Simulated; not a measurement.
# Cs2PbCl6, LDA: a self-consistent calculation at fixed positions

Program: an electronic-structure code (development build), plane waves with its own PAW datasets. The cell is strained, with displaced atoms. It was generated, and needn't be a real material.

## Input

Lengths are in Å, energies in eV and positions fractional. Keys for the starting density, mixing and convergence are left out.

```yaml
crystal:
  lattice:
    - [-0.007314, 5.211087, 5.272224]
    - [5.196694, 0.01798, 5.24693]
    - [5.200714, 5.189813, 0.013959]
  atoms:
    - { symbol: Cs, position: [0.230163, 0.24424, 0.258593] }
    - { symbol: Cs, position: [0.725195, 0.747664, 0.802227] }
    - { symbol: Pb, position: [0.978848, 0.991192, 0.00433] }
    - { symbol: Cl, position: [0.757773, 0.212008, 0.231055] }
    - { symbol: Cl, position: [0.25087, 0.707255, 0.234714] }
    - { symbol: Cl, position: [0.22264, 0.804248, 0.737114] }
    - { symbol: Cl, position: [0.77062, 0.244812, 0.771844] }
    - { symbol: Cl, position: [0.219194, 0.241443, 0.772407] }
    - { symbol: Cl, position: [0.789811, 0.73331, 0.229711] }
kpoints:
  mp_grid: { grid: [3, 3, 3], shift: [0.0, 0.5, 0.0] }
magnetization:
  spin_polarized: false
scf:
  occupations: { method: fermi_dirac, width: 0.0125 }
  lower_state_search: "off"
hamiltonian:
  pseudopotentials: { kind: paw }
  xc: lda
basis:
  ecutwfc: 420
```

## Result

- Free energy: -28887.6099 eV per cell, -3209.7344 eV per atom (its zero depends on the PAW datasets)
- Energy extrapolated to zero smearing: -28887.6099 eV per cell
- Valence electrons: 74
- k-points at the start of the run: 14
- Spin: not polarised

Electrons near each atom are the smooth valence density's integral over a sphere (radii in Å: Cs 1.40, Pb 1.40, Cl 1.28). The spheres may overlap, only waves up to 11 Å⁻¹ are summed, and the values aren't ionic charges.

| Atom | Electrons |
|---|---|
| Cs 1 | 6.67 |
| Cs 2 | 6.67 |
| Pb 3 | 12.34 |
| Cl 4 | 6.24 |
| Cl 5 | 6.15 |
| Cl 6 | 6.22 |
| Cl 7 | 6.27 |
| Cl 8 | 6.17 |
| Cl 9 | 6.24 |

Long-wave Fourier components of the smooth valence density, as the integral over the cell of the density times exp(-iG·r), in electrons:

| h k l | d, Å | Re | Im |
|---|---|---|---|
| 1 0 0 | 6.043 | 15.9 | 1.28 |
| 1 1 1 | 6.032 | 16.2 | 2.29 |
| 0 0 1 | 6.010 | 16.4 | -0.62 |
| 0 1 0 | 6.004 | 13.3 | 0.23 |
| 1 1 0 | 5.253 | 9.88 | 0.54 |
| 0 1 1 | 5.202 | 10.4 | 3.96 |
| 1 0 1 | 5.191 | 10.1 | 4.13 |
| 2 1 1 | 3.706 | 8.62 | 4.97 |
| 1 0 -1 | 3.700 | 8.32 | 4.25 |
| 1 2 1 | 3.692 | 8.25 | 2.07 |
| 0 1 -1 | 3.679 | 7.69 | -1.05 |
| 1 -1 0 | 3.676 | 8.86 | 1.76 |
| 1 1 2 | 3.674 | 8.88 | -2.39 |
| 2 1 0 | 3.170 | 5.71 | 2.43 |

This state isn't known to be the ground state.
